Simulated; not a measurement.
# CuS2Au, LDA +U with spin-orbit coupling: a self-consistent calculation at fixed positions

Program: an electronic-structure code (development build), plane waves with its own PAW datasets. The cell is a known structure type with other elements put in, at an estimated volume. It was generated, and needn't be a real material.

## Input

Lengths are in Å, energies in eV and positions fractional. Keys for the starting density, mixing and convergence are left out.

```yaml
crystal:
  lattice:
    - [3.5068505, 0.0, 0.0]
    - [-1.75342475, 3.03702628, 0.0]
    - [-1.75342475, 1.01234176, 6.86456944]
  atoms:
    - { symbol: Cu, position: [0.0, 0.0, 0.0], spin: 1, spin_axis: [-0.245, 0.14145, 0.95915] }
    - { symbol: S, position: [0.73, 0.27, 0.19] }
    - { symbol: S, position: [0.274, 0.726, 0.822] }
    - { symbol: Au, position: [0.155, 0.845, 0.465] }
kpoints:
  mp_grid: { grid: [6, 6, 3], shift: [0.5, 0.5, 0.0] }
magnetization:
  noncollinear: true
  spin_orbit: true
scf:
  occupations: { method: fermi_dirac }
hamiltonian:
  pseudopotentials: { kind: paw_fr }
  xc: lda
  hubbard:
    projectors: all-electron-ortho-atomic
    sites: [{ species: Cu, l: d, u_eff: 1.03 }]
basis:
  ecutwfc: 420
```

## Result

- Free energy: -21195.2928 eV per cell, -5298.8232 eV per atom (its zero depends on the PAW datasets)
- Energy extrapolated to zero smearing: -21195.2450 eV per cell
- Valence electrons: 50
- k-points at the start of the run: 108
- Spin: spinor wavefunctions, with every site's spin moment under 0.01 μB

Electrons near each atom are the smooth valence density's integral over a sphere (radii in Å: Cu 1.40, S 1.32, Au 1.40). The spheres may overlap, only waves up to 11 Å⁻¹ are summed, and the values aren't ionic charges.

| Atom | Electrons |
|---|---|
| Cu 1 | 18.83 |
| S 2 | 5.21 |
| S 3 | 5.25 |
| Au 4 | 17.68 |

Eigenvalues of the Hubbard occupation matrices (spin and orbital together):

- Cu 1 3d: 0.90 0.90 0.91 0.91 0.99 0.99 0.99 0.99 0.99 0.99

Long-wave Fourier components of the smooth valence density, as its integral over the cell times exp(-iG·r), in electrons:

| h k l | d, Å | Re | Im |
|---|---|---|---|
| 0 0 1 | 6.865 | 5.22 | -3.86 |
| 0 0 2 | 3.432 | 22.9 | 5.84 |
| 0 1 0 | 3.005 | 20.4 | 9.62 |
| 1 0 0 | 3.005 | 20.4 | -9.62 |
| 1 -1 -1 | 3.005 | 20.4 | 9.62 |
| 0 1 1 | 2.913 | 5.51 | -10.4 |
| 1 0 -1 | 2.913 | 5.51 | 10.4 |
| 1 -1 0 | 2.913 | 5.50 | -10.4 |
| 0 1 -1 | 2.616 | 9.39 | -6.83 |
| 1 0 1 | 2.616 | 9.39 | 6.83 |
| 1 -1 -2 | 2.616 | 9.40 | -6.83 |
| 0 1 2 | 2.444 | 12.4 | 9.44 |
| 1 0 -2 | 2.444 | 12.4 | -9.44 |
| 1 -1 1 | 2.444 | 12.4 | 9.44 |

This state isn't known to be the ground state.
